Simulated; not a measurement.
# Ba2CoO6W, PBE: a self-consistent calculation at fixed positions

Program: an electronic-structure code (development build), plane waves with its own PAW datasets. The cell matches entry 1534374 of the Crystallography Open Database, at 1.000 times its volume per atom.

## Input

Lengths are in Å, energies in eV and positions fractional. Keys for the starting density, mixing and convergence are left out.

```yaml
crystal:
  lattice:
    - [0.0, 4.051339, 4.051339]
    - [4.051339, 0.0, 4.051339]
    - [4.051339, 4.051339, 0.0]
  atoms:
    - { symbol: Ba, position: [0.25, 0.25, 0.25] }
    - { symbol: Ba, position: [0.75, 0.75, 0.75] }
    - { symbol: Co, position: [0.0, 0.0, 0.0] }
    - { symbol: O, position: [0.738, 0.262, 0.262] }
    - { symbol: O, position: [0.262, 0.738, 0.262] }
    - { symbol: O, position: [0.262, 0.738, 0.738] }
    - { symbol: O, position: [0.738, 0.262, 0.738] }
    - { symbol: O, position: [0.262, 0.262, 0.738] }
    - { symbol: O, position: [0.738, 0.738, 0.262] }
    - { symbol: W, position: [0.5, 0.5, 0.5] }
kpoints:
  mp_grid: { grid: [4, 4, 4], shift: [0.0, 0.0, 0.0] }
magnetization:
  spin_polarized: false
scf:
  occupations: { method: fermi_dirac, width: 0.0412 }
  lower_state_search: "off"
hamiltonian:
  pseudopotentials: { kind: paw }
  xc: pbe
basis:
  ecutwfc: 420
```

## Result

- Free energy: -30822.0323 eV per cell, -3082.2032 eV per atom (its zero depends on the PAW datasets)
- Energy extrapolated to zero smearing: -30822.0185 eV per cell
- Valence electrons: 87
- k-points at the start of the run: 8
- Spin: not polarised

Electrons near each atom are the smooth valence density's integral over a sphere (radii in Å: Ba 1.40, Co 1.39, O 0.95, W 1.40). The spheres may overlap, only waves up to 11 Å⁻¹ are summed, and the values aren't ionic charges.

| Atom | Electrons |
|---|---|
| Ba 1 | 7.43 |
| Ba 2 | 7.43 |
| Co 3 | 16.48 |
| O 4 | 5.72 |
| O 5 | 5.72 |
| O 6 | 5.72 |
| O 7 | 5.72 |
| O 8 | 5.72 |
| O 9 | 5.72 |
| W 10 | 13.51 |

Long-wave Fourier components of the smooth valence density, as its integral over the cell times exp(-iG·r), in electrons:

| h k l | d, Å | Re | Im |
|---|---|---|---|
| 0 0 1 | 4.678 | 2.07 | 0.00 |
| 0 1 0 | 4.678 | 2.07 | 0.00 |
| 1 0 0 | 4.678 | 2.07 | 0.00 |
| 1 1 1 | 4.678 | 2.07 | 0.00 |
| 0 1 1 | 4.051 | 23.2 | 0.00 |
| 1 0 1 | 4.051 | 23.2 | 0.00 |
| 1 1 0 | 4.051 | 23.2 | 0.00 |
| 0 1 -1 | 2.865 | 16.7 | 0.00 |
| 1 0 -1 | 2.865 | 16.7 | 0.00 |
| 1 1 2 | 2.865 | 16.7 | 0.00 |
| 1 2 1 | 2.865 | 16.7 | 0.00 |
| 1 -1 0 | 2.865 | 16.7 | 0.00 |
| 2 1 1 | 2.865 | 16.7 | 0.00 |
| 0 1 2 | 2.443 | 6.23 | 0.00 |

This state isn't known to be the ground state.
